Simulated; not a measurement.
# GaAs, PBE: a self-consistent calculation at fixed positions

Program: an electronic-structure code (development build), plane waves with its own PAW datasets. The cell is a known structure type with other elements put in, then strained and with its atoms displaced. It was generated, and needn't be a real material.

## Input

Lengths are in Å, energies in eV and positions fractional. Keys for the starting density, mixing and convergence are left out.

```yaml
crystal:
  lattice:
    - [-0.011182, 2.827894, 2.760007]
    - [2.840784, -0.095324, 2.844149]
    - [2.837025, 2.908278, -0.091565]
  atoms:
    - { symbol: Ga, position: [0.974672, 0.94732, 0.032405] }
    - { symbol: As, position: [0.258823, 0.318063, 0.216661] }
kpoints:
  mp_grid: { grid: [6, 5, 5], shift: [0.5, 0.5, 0.5] }
magnetization:
  spin_polarized: false
scf:
  occupations: { method: fermi_dirac }
  lower_state_search: "off"
hamiltonian:
  pseudopotentials: { kind: paw }
  xc: pbe
basis:
  ecutwfc: 420
```

## Result

- Free energy: -8638.8931 eV per cell, -4319.4466 eV per atom (its zero depends on the PAW datasets)
- Energy extrapolated to zero smearing: -8638.8910 eV per cell
- Valence electrons: 28
- k-points at the start of the run: 75
- Spin: not polarised

Electrons near each atom are the smooth valence density's integral over a sphere (radii in Å: Ga 1.40, As 1.40). The spheres may overlap, only waves up to 11 Å⁻¹ are summed, and the values aren't ionic charges.

| Atom | Electrons |
|---|---|
| Ga 1 | 12.17 |
| As 2 | 14.26 |

Long-wave Fourier components of the smooth valence density, as its integral over the cell times exp(-iG·r), in electrons:

| h k l | d, Å | Re | Im |
|---|---|---|---|
| 0 1 0 | 3.381 | 4.58 | -6.84 |
| 0 0 1 | 3.376 | 11.6 | -12.5 |
| 1 0 0 | 3.253 | 8.75 | -9.14 |
| 1 1 1 | 3.236 | 11.9 | 12.8 |
| 1 0 1 | 2.912 | -0.87 | -1.92 |
| 0 1 1 | 2.845 | -0.76 | 3.21 |
| 1 1 0 | 2.844 | -0.84 | 8.64 |
| 0 1 -1 | 2.099 | 12.2 | -0.74 |
| 1 -1 0 | 2.040 | 13.6 | 1.43 |
| 1 1 2 | 2.029 | 14.3 | 0.12 |
| 1 0 -1 | 2.014 | 13.5 | 0.63 |
| 1 2 1 | 2.008 | 11.1 | -0.55 |
| 2 1 1 | 1.975 | 12.9 | 0.72 |
| 1 -1 1 | 1.781 | 9.21 | -7.53 |

This state isn't known to be the ground state.
